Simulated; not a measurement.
# Co3SiS4, PBE: a self-consistent calculation at fixed positions

Program: an electronic-structure code (development build), plane waves with its own PAW datasets. The cell is a known structure type with other elements put in, at an estimated volume. It was generated, and needn't be a real material.

## Input

Lengths are in Å, energies in eV and positions fractional. Keys for the starting density, mixing and convergence are left out.

```yaml
crystal:
  lattice:
    - [0.0, 5.23302034, 0.0]
    - [5.23302034, 0.0, 0.0]
    - [2.61650966, 2.61650966, -5.22524548]
  atoms:
    - { symbol: Co, position: [0.5, 0.5, 0.0], spin: 3, spin_axis: [-0.55391, 0.03907, -0.83166] }
    - { symbol: Co, position: [0.75, 0.25, 0.5], spin: 3, spin_axis: [-0.01944, -0.61098, 0.79141] }
    - { symbol: Co, position: [0.25, 0.75, 0.5], spin: 3, spin_axis: [0.21266, -0.96359, -0.16206] }
    - { symbol: Si, position: [0.0, 0.0, 0.0] }
    - { symbol: S, position: [0.387, 0.387, 0.736] }
    - { symbol: S, position: [0.613, 0.123, 0.264] }
    - { symbol: S, position: [0.877, 0.877, 0.736] }
    - { symbol: S, position: [0.123, 0.613, 0.264] }
kpoints:
  mp_grid: { grid: [4, 4, 4], shift: [0.0, 0.0, 0.0] }
magnetization:
  noncollinear: true
  spin_orbit: false
scf:
  occupations: { method: fermi_dirac, width: 0.0219 }
hamiltonian:
  pseudopotentials: { kind: paw }
  xc: pbe
basis:
  ecutwfc: 420
```

## Result

- Free energy: -19624.5943 eV per cell, -2453.0743 eV per atom (its zero depends on the PAW datasets)
- Energy extrapolated to zero smearing: -19624.5892 eV per cell
- Valence electrons: 79
- k-points at the start of the run: 20
- Spin: spinor wavefunctions
- Total spin moment of the cell: about (2.1, -2.7, 2.5) μB

Electrons near each atom are the smooth valence density's integral over a sphere (radii in Å: Co 1.39, Si 1.40, S 1.32). The spheres may overlap, only waves up to 11 Å⁻¹ are summed, and the values aren't ionic charges. The spin moments are the program's own, under a smooth weight round each atom that overlaps its neighbours', so an atom can show some of a neighbour's spin and they needn't add up to the total.

| Atom | Electrons | Spin moment (x, y, z), μB |
|---|---|---|
| Co 1 | 16.71 | 1.23, -0.58, 0.94 |
| Co 2 | 16.92 | -0.14, -0.41, 1.47 |
| Co 3 | 16.92 | 0.73, -1.33, -0.27 |
| Si 4 | 3.33 | 0.01, -0.01, 0.01 |
| S 5 | 5.55 | 0.05, -0.07, 0.06 |
| S 6 | 5.55 | 0.05, -0.07, 0.06 |
| S 7 | 5.55 | 0.05, -0.07, 0.06 |
| S 8 | 5.55 | 0.05, -0.07, 0.06 |

Long-wave Fourier components of the smooth valence density, as its integral over the cell times exp(-iG·r), in electrons:

| h k l | d, Å | Re | Im |
|---|---|---|---|
| 0 0 1 | 5.225 | -14.3 | 0.00 |
| 0 1 0 | 4.679 | -12.9 | 0.00 |
| 0 1 1 | 4.679 | -12.9 | 0.00 |
| 1 0 0 | 4.679 | -12.9 | 0.00 |
| 1 0 1 | 4.679 | -12.9 | 0.00 |
| 1 1 1 | 3.700 | -12.2 | 0.00 |
| 1 -1 0 | 3.700 | -12.2 | 0.00 |
| 1 1 0 | 3.020 | 38.8 | 10.5 |
| 1 1 2 | 3.020 | 38.8 | -10.5 |
| 1 -1 1 | 3.020 | 38.8 | 10.5 |
| 1 -1 -1 | 3.020 | 38.8 | -10.5 |
| 0 1 2 | 2.900 | -11.3 | 0.00 |
| 0 1 -1 | 2.900 | -11.3 | 0.00 |
| 1 0 2 | 2.900 | -11.3 | 0.00 |

This state isn't known to be the ground state.
